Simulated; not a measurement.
# S4Cu4, a composed functional: a self-consistent calculation at fixed positions

Program: an electronic-structure code (development build), plane waves with its own PAW datasets. The cell is a known structure type with other elements put in, at an estimated volume. It was generated, and needn't be a real material.

## Input

Lengths are in Å, energies in eV and positions fractional. Keys for the starting density, mixing and convergence are left out.

```yaml
crystal:
  lattice:
    - [3.79524442, 0.0, 0.0]
    - [0.0, 10.27691015, 0.0]
    - [0.0, 0.0, 3.68796777]
  atoms:
    - { symbol: S, position: [0.481, 0.8499, 0.25] }
    - { symbol: S, position: [0.519, 0.1501, 0.75] }
    - { symbol: S, position: [0.981, 0.6501, 0.75] }
    - { symbol: S, position: [0.019, 0.3499, 0.25] }
    - { symbol: Cu, position: [0.0765, 0.1232, 0.25] }
    - { symbol: Cu, position: [0.9235, 0.8768, 0.75] }
    - { symbol: Cu, position: [0.5765, 0.3768, 0.75] }
    - { symbol: Cu, position: [0.4235, 0.6232, 0.25] }
kpoints:
  mp_grid: { grid: [5, 2, 5], shift: [0.0, 0.5, 0.0] }
magnetization:
  spin_polarized: false
scf:
  occupations: { method: gaussian, width: 0.0254 }
  lower_state_search: "off"
hamiltonian:
  pseudopotentials: { kind: paw }
  xc: { exchange: { rpw86: 0.86, pbe: 0.14 }, correlation: pbe }
basis:
  ecutwfc: 420
```

## Result

- Free energy: -30253.7613 eV per cell, -3781.7202 eV per atom (its zero depends on the PAW datasets)
- Energy extrapolated to zero smearing: -30253.7590 eV per cell
- Valence electrons: 100
- k-points at the start of the run: 9
- Spin: not polarised

Electrons near each atom are the smooth valence density's integral over a sphere (radii in Å: S 1.32, Cu 1.40). The spheres may overlap, only waves up to 11 Å⁻¹ are summed, and the values aren't ionic charges.

| Atom | Electrons |
|---|---|
| S 1 | 5.17 |
| S 2 | 5.17 |
| S 3 | 5.17 |
| S 4 | 5.17 |
| Cu 5 | 18.27 |
| Cu 6 | 18.27 |
| Cu 7 | 18.27 |
| Cu 8 | 18.27 |

Long-wave Fourier components of the smooth valence density, as its integral over the cell times exp(-iG·r), in electrons:

| h k l | d, Å | Re | Im |
|---|---|---|---|
| 0 2 0 | 5.138 | -4.15 | 0.00 |
| 1 1 0 | 3.560 | 31.5 | 0.00 |
| 1 -1 0 | 3.560 | 31.5 | 0.00 |
| 1 2 0 | 3.053 | -25.9 | 0.00 |
| 1 -2 0 | 3.053 | 25.9 | 0.00 |
| 0 2 1 | 2.996 | -48.1 | 0.00 |
| 0 2 -1 | 2.996 | 48.1 | 0.00 |
| 1 0 1 | 2.645 | -26.2 | 0.00 |
| 1 0 -1 | 2.645 | 26.2 | 0.00 |
| 0 4 0 | 2.569 | -59.9 | 0.00 |
| 1 1 1 | 2.561 | -39.2 | 0.00 |
| 1 1 -1 | 2.561 | 39.2 | 0.00 |
| 1 -1 1 | 2.561 | 39.2 | 0.00 |
| 1 -1 -1 | 2.561 | -39.2 | 0.00 |

This state isn't known to be the ground state.
